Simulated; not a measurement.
# HSiGaCa, r2SCAN: a self-consistent calculation at fixed positions

Program: an electronic-structure code (development build), plane waves with its own PAW datasets. The cell matches entry 4124017 of the Crystallography Open Database, at 0.997 times its volume per atom.

## Input

Lengths are in Å, energies in eV and positions fractional. Keys for the starting density, mixing and convergence are left out.

```yaml
crystal:
  lattice:
    - [4.086681, 0.0, 0.0]
    - [-2.04334, 3.539173, 0.0]
    - [0.0, 0.0, 4.757655]
  atoms:
    - { symbol: H, position: [0.6667, 0.3333, 0.925] }
    - { symbol: Si, position: [0.3333, 0.6667, 0.4337] }
    - { symbol: Ga, position: [0.6667, 0.3333, 0.5568] }
    - { symbol: Ca, position: [0.0, 0.0, 0.0] }
kpoints:
  mp_grid: { grid: [5, 5, 4], shift: [0.0, 0.0, 0.5] }
magnetization:
  spin_polarized: false
scf:
  occupations: { method: fermi_dirac }
  lower_state_search: "off"
hamiltonian:
  pseudopotentials: { kind: paw }
  xc: r2scan
basis:
  ecutwfc: 500
```

## Result

- Free energy: -6268.7583 eV per cell, -1567.1896 eV per atom (its zero depends on the PAW datasets)
- Energy extrapolated to zero smearing: -6268.7577 eV per cell
- Valence electrons: 28
- k-points at the start of the run: 30
- Spin: not polarised

Electrons near each atom are the smooth valence density's integral over a sphere (radii in Å: H 0.66, Si 1.40, Ga 1.40, Ca 1.40). The spheres may overlap, only waves up to 11 Å⁻¹ are summed, and the values aren't ionic charges.

| Atom | Electrons |
|---|---|
| H 1 | 0.68 |
| Si 2 | 3.39 |
| Ga 3 | 12.29 |
| Ca 4 | 8.42 |

Long-wave Fourier components of the smooth valence density, as its integral over the cell times exp(-iG·r), in electrons:

| h k l | d, Å | Re | Im |
|---|---|---|---|
| 0 0 1 | 4.758 | -4.28 | 3.21 |
| 1 0 0 | 3.539 | 0.09 | 7.78 |
| 0 1 0 | 3.539 | 0.09 | -7.78 |
| 1 -1 0 | 3.539 | 0.09 | -7.77 |
| 0 1 1 | 2.840 | 12.8 | 4.41 |
| 0 1 -1 | 2.840 | 6.26 | 7.41 |
| 1 0 1 | 2.840 | 6.26 | -7.41 |
| 1 0 -1 | 2.840 | 12.8 | -4.41 |
| 1 -1 1 | 2.840 | 12.8 | 4.41 |
| 1 -1 -1 | 2.840 | 6.27 | 7.41 |
| 0 0 2 | 2.379 | 11.1 | -4.45 |
| 1 1 0 | 2.043 | 11.2 | 0.00 |
| 2 -1 0 | 2.043 | 11.2 | 0.00 |
| 1 -2 0 | 2.043 | 11.2 | 0.00 |

This state isn't known to be the ground state.
